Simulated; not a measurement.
# Sn6, a composed functional: a self-consistent calculation at fixed positions

Program: an electronic-structure code (development build), plane waves with its own PAW datasets. The cell is a known structure type with other elements put in, at an estimated volume. It was generated, and needn't be a real material.

## Input

Lengths are in Å, energies in eV and positions fractional. Keys for the starting density, mixing and convergence are left out.

```yaml
crystal:
  lattice:
    - [4.507939, 0.0, 0.0]
    - [-2.253969, 3.903994, 0.0]
    - [0.0, 0.0, 7.685341]
  atoms:
    - { symbol: Sn, position: [0.0, 0.0, 0.25] }
    - { symbol: Sn, position: [0.0, 0.0, 0.75] }
    - { symbol: Sn, position: [0.6667, 0.3333, 0.0] }
    - { symbol: Sn, position: [0.3333, 0.6667, 0.25] }
    - { symbol: Sn, position: [0.3334, 0.6667, 0.75] }
    - { symbol: Sn, position: [0.6667, 0.3333, 0.5] }
kpoints:
  mp_grid: { grid: [3, 3, 1], shift: [0, 0, 0] }
magnetization:
  spin_polarized: false
scf:
  occupations: { method: fermi_dirac }
hamiltonian:
  pseudopotentials: { kind: paw }
  xc: { preset: r2scan0, exx: 0.369 }
basis:
  ecutwfc: 500
```

## Result

The hybrid ran on the mesh above. Its free energy and density were then corrected to a 5×5×3 mesh, by adding the change that an r2SCAN run showed between the two meshes.

- Free energy: -36225.5580 eV per cell, -6037.5930 eV per atom (its zero depends on the PAW datasets)
- Valence electrons: 84
- k-points at the start of the run: 5
- Spin: not polarised

Electrons near each atom are the smooth valence density's integral over a sphere (radii in Å: Sn 1.40). The spheres may overlap, only waves up to 11 Å⁻¹ are summed, and the values aren't ionic charges.

| Atom | Electrons |
|---|---|
| Sn 1 | 12.55 |
| Sn 2 | 12.55 |
| Sn 3 | 12.19 |
| Sn 4 | 12.55 |
| Sn 5 | 12.55 |
| Sn 6 | 12.19 |

Long-wave Fourier components of the smooth valence density, as its integral over the cell times exp(-iG·r), in electrons:

| h k l | d, Å | Re | Im |
|---|---|---|---|
| 0 1 0 | 3.904 | 0.10 | 0.15 |
| 1 0 0 | 3.904 | 0.07 | -0.12 |
| 1 -1 0 | 3.904 | 0.04 | 0.10 |
| 0 0 2 | 3.843 | -19.5 | 0.00 |
| 0 1 2 | 2.739 | -14.9 | -25.9 |
| 0 1 -2 | 2.739 | -14.9 | -25.9 |
| 1 0 2 | 2.739 | -15.0 | 25.9 |
| 1 0 -2 | 2.739 | -15.0 | 25.9 |
| 1 -1 2 | 2.739 | -15.0 | -25.9 |
| 1 -1 -2 | 2.739 | -15.0 | -25.9 |
| 1 1 0 | 2.254 | 36.3 | 0.00 |
| 1 -2 0 | 2.254 | 36.4 | 0.01 |
| 2 -1 0 | 2.254 | 36.5 | 0.01 |
| 0 2 0 | 1.952 | -0.12 | 0.20 |

This state isn't known to be the ground state.
